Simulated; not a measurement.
# Ag2Ge2Ca, r2SCAN: a self-consistent calculation at fixed positions

Program: an electronic-structure code (development build), plane waves with its own PAW datasets. The cell matches entry 7209366 of the Crystallography Open Database, at 1.024 times its volume per atom.

## Input

Lengths are in Å, energies in eV and positions fractional. Keys for the starting density, mixing and convergence are left out.

```yaml
crystal:
  lattice:
    - [0.0, 4.364211, 0.0]
    - [4.364211, 0.0, 0.0]
    - [2.182105, 2.182105, -5.508178]
  atoms:
    - { symbol: Ag, position: [0.75, 0.25, 0.5] }
    - { symbol: Ag, position: [0.25, 0.75, 0.5] }
    - { symbol: Ge, position: [0.389, 0.389, 0.222] }
    - { symbol: Ge, position: [0.611, 0.611, 0.778] }
    - { symbol: Ca, position: [0.0, 0.0, 0.0] }
kpoints:
  mp_grid: { grid: [5, 5, 3], shift: [0.0, 0.0, 0.5] }
magnetization:
  spin_polarized: false
scf:
  occupations: { method: fermi_dirac }
  lower_state_search: "off"
hamiltonian:
  pseudopotentials: { kind: paw }
  xc: r2scan
basis:
  ecutwfc: 500
```

## Result

- Free energy: -25636.9764 eV per cell, -5127.3953 eV per atom (its zero depends on the PAW datasets)
- Energy extrapolated to zero smearing: -25636.9545 eV per cell
- Valence electrons: 76
- k-points at the start of the run: 24
- Spin: not polarised

Electrons near each atom are the smooth valence density's integral over a sphere (radii in Å: Ag 1.40, Ge 1.40, Ca 1.40). The spheres may overlap, only waves up to 11 Å⁻¹ are summed, and the values aren't ionic charges.

| Atom | Electrons |
|---|---|
| Ag 1 | 18.14 |
| Ag 2 | 18.14 |
| Ge 3 | 13.06 |
| Ge 4 | 13.06 |
| Ca 5 | 8.30 |

Long-wave Fourier components of the smooth valence density, as its integral over the cell times exp(-iG·r), in electrons:

| h k l | d, Å | Re | Im |
|---|---|---|---|
| 0 0 1 | 5.508 | -21.0 | 0.00 |
| 0 1 0 | 4.057 | -10.3 | 0.00 |
| 0 1 1 | 4.057 | -10.3 | 0.00 |
| 1 0 0 | 4.057 | -10.3 | 0.00 |
| 1 0 1 | 4.057 | -10.3 | 0.00 |
| 1 1 1 | 3.086 | -0.52 | 0.00 |
| 1 -1 0 | 3.086 | -0.48 | 0.00 |
| 0 1 2 | 2.810 | 14.5 | 0.00 |
| 1 0 2 | 2.810 | 14.5 | 0.00 |
| 0 1 -1 | 2.810 | 14.5 | 0.00 |
| 1 0 -1 | 2.810 | 14.5 | 0.00 |
| 0 0 2 | 2.754 | 11.5 | 0.00 |
| 1 -1 1 | 2.692 | 31.4 | 0.00 |
| 1 -1 -1 | 2.692 | 31.4 | 0.00 |

This state isn't known to be the ground state.
